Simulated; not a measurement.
# Cd2Se4O10, a composed functional: a self-consistent calculation at fixed positions

Program: an electronic-structure code (development build), plane waves with its own PAW datasets. The cell matches entry 2010004 of the Crystallography Open Database, at 1.020 times its volume per atom.

## Input

Lengths are in Å, energies in eV and positions fractional. Keys for the starting density, mixing and convergence are left out.

```yaml
crystal:
  lattice:
    - [4.03793966, 5.6960916, 0.0]
    - [4.03793966, -5.6960916, 0.0]
    - [2.97250532, 0.0, -5.27965643]
  atoms:
    - { symbol: Cd, position: [0.58867, 0.41133, 0.75] }
    - { symbol: Cd, position: [0.41133, 0.58867, 0.25] }
    - { symbol: Se, position: [0.28494, 0.00388, 0.38141] }
    - { symbol: Se, position: [0.99612, 0.71506, 0.11859] }
    - { symbol: Se, position: [0.71506, 0.99612, 0.61859] }
    - { symbol: Se, position: [0.00388, 0.28494, 0.88141] }
    - { symbol: O, position: [0.4752, 0.9204, 0.2771] }
    - { symbol: O, position: [0.0796, 0.5248, 0.2229] }
    - { symbol: O, position: [0.5248, 0.0796, 0.7229] }
    - { symbol: O, position: [0.9204, 0.4752, 0.7771] }
    - { symbol: O, position: [0.4043, 0.2749, 0.1825] }
    - { symbol: O, position: [0.7251, 0.5957, 0.3175] }
    - { symbol: O, position: [0.5957, 0.7251, 0.8175] }
    - { symbol: O, position: [0.2749, 0.4043, 0.6825] }
    - { symbol: O, position: [0.0865, 0.9135, 0.25] }
    - { symbol: O, position: [0.9135, 0.0865, 0.75] }
kpoints:
  mp_grid: { grid: [3, 3, 4], shift: [0.5, 0.5, 0.0] }
magnetization:
  spin_polarized: false
scf:
  occupations: { method: cold, width: 0.0148 }
  lower_state_search: "off"
hamiltonian:
  pseudopotentials: { kind: paw }
  xc: { exchange: { rpbe: 0.46, b88: 0.54 }, correlation: lda }
basis:
  ecutwfc: 420
```

## Result

- Free energy: -44466.9422 eV per cell, -2779.1839 eV per atom (its zero depends on the PAW datasets)
- Energy extrapolated to zero smearing: -44466.9422 eV per cell
- Valence electrons: 164
- k-points at the start of the run: 14
- Spin: not polarised

Electrons near each atom are the smooth valence density's integral over a sphere (radii in Å: Cd 1.40, Se 1.40, O 0.95). The spheres may overlap, only waves up to 11 Å⁻¹ are summed, and the values aren't ionic charges.

| Atom | Electrons |
|---|---|
| Cd 1 | 18.62 |
| Cd 2 | 18.62 |
| Se 3 | 16.64 |
| Se 4 | 16.64 |
| Se 5 | 16.64 |
| Se 6 | 16.64 |
| O 7 | 5.81 |
| O 8 | 5.81 |
| O 9 | 5.81 |
| O 10 | 5.81 |
| O 11 | 5.81 |
| O 12 | 5.81 |
| O 13 | 5.81 |
| O 14 | 5.81 |
| O 15 | 5.81 |
| O 16 | 5.81 |

Long-wave Fourier components of the smooth valence density, as the integral over the cell of the density times exp(-iG·r), in electrons:

| h k l | d, Å | Re | Im |
|---|---|---|---|
| 0 1 0 | 5.987 | -10.8 | 0.00 |
| 1 0 0 | 5.987 | -10.8 | 0.00 |
| 1 -1 0 | 5.696 | 4.18 | 0.00 |
| 0 1 1 | 5.173 | 19.1 | 0.00 |
| 1 0 1 | 5.173 | -19.1 | 0.00 |
| 1 -1 1 | 3.872 | -20.0 | 0.00 |
| 1 -1 -1 | 3.872 | 20.0 | 0.00 |
| 1 1 0 | 3.519 | 4.21 | 0.00 |
| 1 -2 0 | 3.342 | -22.6 | 0.00 |
| 2 -1 0 | 3.342 | -22.6 | 0.00 |
| 0 1 -1 | 3.330 | -57.3 | 0.00 |
| 1 0 -1 | 3.330 | 57.3 | 0.00 |
| 2 0 1 | 3.250 | 60.3 | 0.00 |
| 0 2 1 | 3.250 | -60.3 | 0.00 |

This state isn't known to be the ground state.
